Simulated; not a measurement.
# K4ScRe2, a composed functional: a self-consistent calculation at fixed positions

Program: an electronic-structure code (development build), plane waves with its own PAW datasets. The cell is a known structure type with other elements put in, then strained and with its atoms displaced. It was generated, and needn't be a real material.

## Input

Lengths are in Å, energies in eV and positions fractional. Keys for the starting density, mixing and convergence are left out.

```yaml
crystal:
  lattice:
    - [5.637602, -0.016854, 0.017096]
    - [-2.833397, 4.842976, -0.028341]
    - [-2.796413, 1.583509, 9.113224]
  atoms:
    - { symbol: K, position: [0.22677, 0.825267, 0.612274] }
    - { symbol: K, position: [0.801712, 0.241108, 0.376679] }
    - { symbol: K, position: [0.378311, 0.614448, 0.175698] }
    - { symbol: K, position: [0.656316, 0.383989, 0.81107] }
    - { symbol: Sc, position: [0.996855, 0.987172, 0.012855] }
    - { symbol: Re, position: [0.086749, 0.898829, 0.28683] }
    - { symbol: Re, position: [0.892474, 0.046492, 0.72654] }
kpoints:
  mp_grid: { grid: [3, 3, 1], shift: [0, 0, 0] }
magnetization:
  spin_polarized: false
scf:
  occupations: { method: fermi_dirac }
hamiltonian:
  pseudopotentials: { kind: paw }
  xc: { exchange: pbesol, correlation: pbesol, exx: { coeff: 0.179 } }
basis:
  ecutwfc: 420
```

## Result

The hybrid ran on the mesh above. Its free energy and density were then corrected to a 4×4×2 mesh, by adding the change that a PBEsol run showed between the two meshes.

- Free energy: -29711.2136 eV per cell, -4244.4591 eV per atom (its zero depends on the PAW datasets)
- Valence electrons: 77
- k-points at the start of the run: 5
- Spin: not polarised

Electrons near each atom are the smooth valence density's integral over a sphere (radii in Å: K 1.40, Sc 1.40, Re 1.40). The spheres may overlap, only waves up to 11 Å⁻¹ are summed, and the values aren't ionic charges.

| Atom | Electrons |
|---|---|
| K 1 | 7.92 |
| K 2 | 7.89 |
| K 3 | 7.89 |
| K 4 | 7.89 |
| Sc 5 | 9.63 |
| Re 6 | 13.49 |
| Re 7 | 13.42 |

Long-wave Fourier components of the smooth valence density, as its integral over the cell times exp(-iG·r), in electrons:

| h k l | d, Å | Re | Im |
|---|---|---|---|
| 0 0 1 | 9.128 | -0.50 | -0.75 |
| 1 -1 -1 | 4.799 | 18.8 | 1.31 |
| 1 0 0 | 4.784 | 22.3 | 2.11 |
| 0 1 0 | 4.767 | 22.6 | 3.57 |
| 1 -1 0 | 4.613 | 7.26 | -3.09 |
| 1 0 -1 | 4.576 | 12.4 | 2.32 |
| 0 0 2 | 4.564 | -21.0 | -0.13 |
| 0 1 1 | 4.547 | 7.33 | 2.96 |
| 0 1 -1 | 3.964 | -10.6 | -2.46 |
| 1 0 1 | 3.964 | -13.3 | -0.37 |
| 1 -1 -2 | 3.958 | -12.4 | 3.19 |
| 1 -1 1 | 3.662 | 10.4 | 2.64 |
| 1 0 -2 | 3.632 | 10.9 | -5.55 |
| 0 1 2 | 3.610 | 10.5 | -2.79 |

This state isn't known to be the ground state.
